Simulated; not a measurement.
# FeSc2C4, a composed functional +U: a self-consistent calculation at fixed positions

Program: an electronic-structure code (development build), plane waves with its own PAW datasets. The cell is a crystal's, with a point defect. It was generated, and needn't be a real material.

## Input

Lengths are in Å, energies in eV and positions fractional. Keys for the starting density, mixing and convergence are left out.

```yaml
crystal:
  lattice:
    - [0.028364, 4.387956, 0.015221]
    - [3.356098, 0.021807, 0.047085]
    - [1.607702, 2.183872, -5.919135]
  atoms:
    - { symbol: Fe, position: [0.014373, 0.487978, 0.000808] }
    - { symbol: Sc, position: [0.49085, 0.987236, 0.997972] }
    - { symbol: Sc, position: [0.814078, 0.802275, 0.384371] }
    - { symbol: C, position: [0.447384, 0.610682, 0.743693] }
    - { symbol: C, position: [0.781526, 0.615479, 0.747945] }
    - { symbol: C, position: [0.544006, 0.368683, 0.242737] }
    - { symbol: C, position: [0.210909, 0.372652, 0.246372] }
kpoints:
  mp_grid: { grid: [4, 6, 3], shift: [0.0, 0.5, 0.0] }
magnetization:
  spin_polarized: false
scf:
  occupations: { method: gaussian, width: 0.177 }
  lower_state_search: "off"
hamiltonian:
  pseudopotentials: { kind: paw }
  xc: { exchange: slater, correlation: lyp }
  hubbard:
    projectors: all-electron-ortho-atomic
    sites: [{ species: Fe, l: d, u_eff: 5.93 }]
basis:
  ecutwfc: 420
```

## Result

- Free energy: -9473.2583 eV per cell, -1353.3226 eV per atom (its zero depends on the PAW datasets)
- Energy extrapolated to zero smearing: -9473.2355 eV per cell
- Valence electrons: 54
- k-points at the start of the run: 36
- Spin: not polarised

Electrons near each atom are the smooth valence density's integral over a sphere (radii in Å: Fe 1.40, Sc 1.40, C 1.06). The spheres may overlap, only waves up to 11 Å⁻¹ are summed, and the values aren't ionic charges.

| Atom | Electrons |
|---|---|
| Fe 1 | 16.22 |
| Sc 2 | 10.02 |
| Sc 3 | 9.80 |
| C 4 | 3.89 |
| C 5 | 3.87 |
| C 6 | 3.97 |
| C 7 | 4.03 |

Eigenvalues of the Hubbard occupation matrices (for one spin):

- Fe 1 3d: 0.30 0.50 0.86 0.87 0.91

Long-wave Fourier components of the smooth valence density, as its integral over the cell times exp(-iG·r), in electrons:

| h k l | d, Å | Re | Im |
|---|---|---|---|
| 0 0 1 | 5.948 | 17.0 | -6.03 |
| 1 0 0 | 4.126 | 4.12 | 5.39 |
| 1 0 1 | 4.108 | 3.85 | -9.33 |
| 0 1 0 | 3.253 | -10.3 | 5.62 |
| 0 1 1 | 3.205 | -9.42 | -6.86 |
| 0 0 2 | 2.974 | 9.27 | 5.53 |
| 1 0 -1 | 2.952 | 2.40 | -3.81 |
| 1 0 2 | 2.932 | 2.81 | 1.72 |
| 1 1 1 | 2.682 | -6.54 | -0.22 |
| 1 -1 0 | 2.649 | -6.39 | 1.38 |
| 0 1 -1 | 2.598 | -4.33 | -3.07 |
| 0 1 2 | 2.526 | -4.42 | 2.79 |
| 1 1 0 | 2.470 | -19.0 | 3.04 |
| 1 -1 1 | 2.436 | -19.1 | -1.34 |

This state isn't known to be the ground state.
